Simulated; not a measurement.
# Tm2Ni2O6, PBE: a self-consistent calculation at fixed positions

Program: an electronic-structure code (development build), plane waves with its own PAW datasets. The cell is a known structure type with other elements put in, at an estimated volume. It was generated, and needn't be a real material.

## Input

Lengths are in Å, energies in eV and positions fractional. Keys for the starting density, mixing and convergence are left out.

```yaml
crystal:
  lattice:
    - [2.641881, 1.52529, 4.234924]
    - [-2.641881, 1.52529, 4.234924]
    - [0.0, -3.050581, 4.234924]
  atoms:
    - { symbol: Tm, position: [0.25, 0.25, 0.25] }
    - { symbol: Tm, position: [0.75, 0.75, 0.75] }
    - { symbol: Ni, position: [0.0, 0.0, 0.0] }
    - { symbol: Ni, position: [0.5, 0.5, 0.5] }
    - { symbol: O, position: [0.6942, 0.8058, 0.25] }
    - { symbol: O, position: [0.25, 0.6942, 0.8058] }
    - { symbol: O, position: [0.8058, 0.25, 0.6942] }
    - { symbol: O, position: [0.3058, 0.1942, 0.75] }
    - { symbol: O, position: [0.75, 0.3058, 0.1942] }
    - { symbol: O, position: [0.1942, 0.75, 0.3058] }
kpoints:
  mp_grid: { grid: [4, 4, 4], shift: [0.5, 0.5, 0.5] }
magnetization:
  spin_polarized: false
scf:
  occupations: { method: gaussian, width: 0.2238 }
  lower_state_search: "off"
hamiltonian:
  pseudopotentials: { kind: paw }
  xc: pbe
basis:
  ecutwfc: 420
```

## Result

- Free energy: -40910.0118 eV per cell, -4091.0012 eV per atom (its zero depends on the PAW datasets)
- Energy extrapolated to zero smearing: -40909.6093 eV per cell
- Valence electrons: 118
- k-points at the start of the run: 10
- Spin: not polarised

Electrons near each atom are the smooth valence density's integral over a sphere (radii in Å: Tm 1.40, Ni 1.38, O 0.95). The spheres may overlap, only waves up to 11 Å⁻¹ are summed, and the values aren't ionic charges.

| Atom | Electrons |
|---|---|
| Tm 1 | 20.82 |
| Tm 2 | 20.82 |
| Ni 3 | 19.07 |
| Ni 4 | 19.07 |
| O 5 | 5.71 |
| O 6 | 5.71 |
| O 7 | 5.71 |
| O 8 | 5.71 |
| O 9 | 5.71 |
| O 10 | 5.71 |

Long-wave Fourier components of the smooth valence density, as the integral over the cell of the density times exp(-iG·r), in electrons:

| h k l | d, Å | Re | Im |
|---|---|---|---|
| 1 0 1 | 3.713 | 3.02 | 0.00 |
| 0 1 1 | 3.713 | 3.02 | 0.00 |
| 1 1 0 | 3.713 | 3.02 | 0.00 |
| 1 0 -1 | 2.642 | 45.1 | 0.00 |
| 0 1 -1 | 2.642 | 45.1 | 0.00 |
| 1 -1 0 | 2.642 | 45.1 | 0.00 |
| 1 1 2 | 2.609 | 46.7 | 0.00 |
| 2 1 1 | 2.609 | 46.7 | 0.00 |
| 1 2 1 | 2.609 | 46.7 | 0.00 |
| 1 0 2 | 2.241 | 9.36 | 0.00 |
| 2 0 1 | 2.241 | -9.36 | 0.00 |
| 2 1 0 | 2.241 | 9.36 | 0.00 |
| 0 1 2 | 2.241 | -9.36 | 0.00 |
| 0 2 1 | 2.241 | 9.36 | 0.00 |

This state isn't known to be the ground state. Spin polarisation was switched off, and a magnetic state may lie much lower.
